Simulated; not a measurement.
# Cu2La2Se2O2, PBE: a self-consistent calculation at fixed positions

Program: an electronic-structure code (development build), plane waves with its own PAW datasets. The cell is strained, with displaced atoms. It was generated, and needn't be a real material.

## Input

Lengths are in Å, energies in eV and positions fractional. Keys for the starting density, mixing and convergence are left out.

```yaml
crystal:
  lattice:
    - [4.160238, 0.047496, -0.037493]
    - [0.047496, 4.105412, -0.00258]
    - [-0.081101, -0.00558, 8.969855]
  atoms:
    - { symbol: Cu, position: [0.315437, 0.706932, 0.505177] }
    - { symbol: Cu, position: [0.774655, 0.212773, 0.504791] }
    - { symbol: La, position: [0.238747, 0.234971, 0.122616] }
    - { symbol: La, position: [0.742885, 0.799905, 0.887628] }
    - { symbol: Se, position: [0.228391, 0.208409, 0.679441] }
    - { symbol: Se, position: [0.761449, 0.697926, 0.358899] }
    - { symbol: O, position: [0.222052, 0.73333, 0.974295] }
    - { symbol: O, position: [0.752898, 0.263174, 0.02476] }
kpoints:
  mp_grid: { grid: [4, 5, 2], shift: [0.5, 0.0, 0.0] }
magnetization:
  spin_polarized: false
scf:
  occupations: { method: fermi_dirac }
  lower_state_search: "off"
hamiltonian:
  pseudopotentials: { kind: paw }
  xc: pbe
basis:
  ecutwfc: 420
```

## Result

- Free energy: -37833.2871 eV per cell, -4729.1609 eV per atom (its zero depends on the PAW datasets)
- Energy extrapolated to zero smearing: -37833.2866 eV per cell
- Valence electrons: 104
- k-points at the start of the run: 20
- Spin: not polarised

Electrons near each atom are the smooth valence density's integral over a sphere (radii in Å: Cu 1.40, La 1.40, Se 1.40, O 0.95). The spheres may overlap, only waves up to 11 Å⁻¹ are summed, and the values aren't ionic charges.

| Atom | Electrons |
|---|---|
| Cu 1 | 18.54 |
| Cu 2 | 18.56 |
| La 3 | 8.33 |
| La 4 | 8.44 |
| Se 5 | 15.10 |
| Se 6 | 15.20 |
| O 7 | 5.76 |
| O 8 | 5.77 |

Long-wave Fourier components of the smooth valence density, as its integral over the cell times exp(-iG·r), in electrons:

| h k l | d, Å | Re | Im |
|---|---|---|---|
| 0 0 1 | 8.969 | -27.2 | 2.73 |
| 0 0 2 | 4.484 | 33.7 | 0.66 |
| 1 0 0 | 4.159 | -0.16 | 1.35 |
| 0 1 0 | 4.105 | 0.11 | -0.68 |
| 1 0 -1 | 3.799 | -11.2 | -3.74 |
| 1 0 1 | 3.747 | 18.6 | -2.93 |
| 0 1 -1 | 3.734 | -8.56 | -8.75 |
| 0 1 1 | 3.731 | 13.4 | 4.65 |
| 1 0 -2 | 3.077 | 20.9 | 6.78 |
| 0 1 -2 | 3.029 | 26.9 | 9.66 |
| 0 1 2 | 3.026 | -31.3 | 0.20 |
| 1 0 2 | 3.022 | -28.2 | 5.93 |
| 0 0 3 | 2.990 | -5.50 | -4.40 |
| 1 1 0 | 2.955 | 9.53 | -6.63 |

This state isn't known to be the ground state.
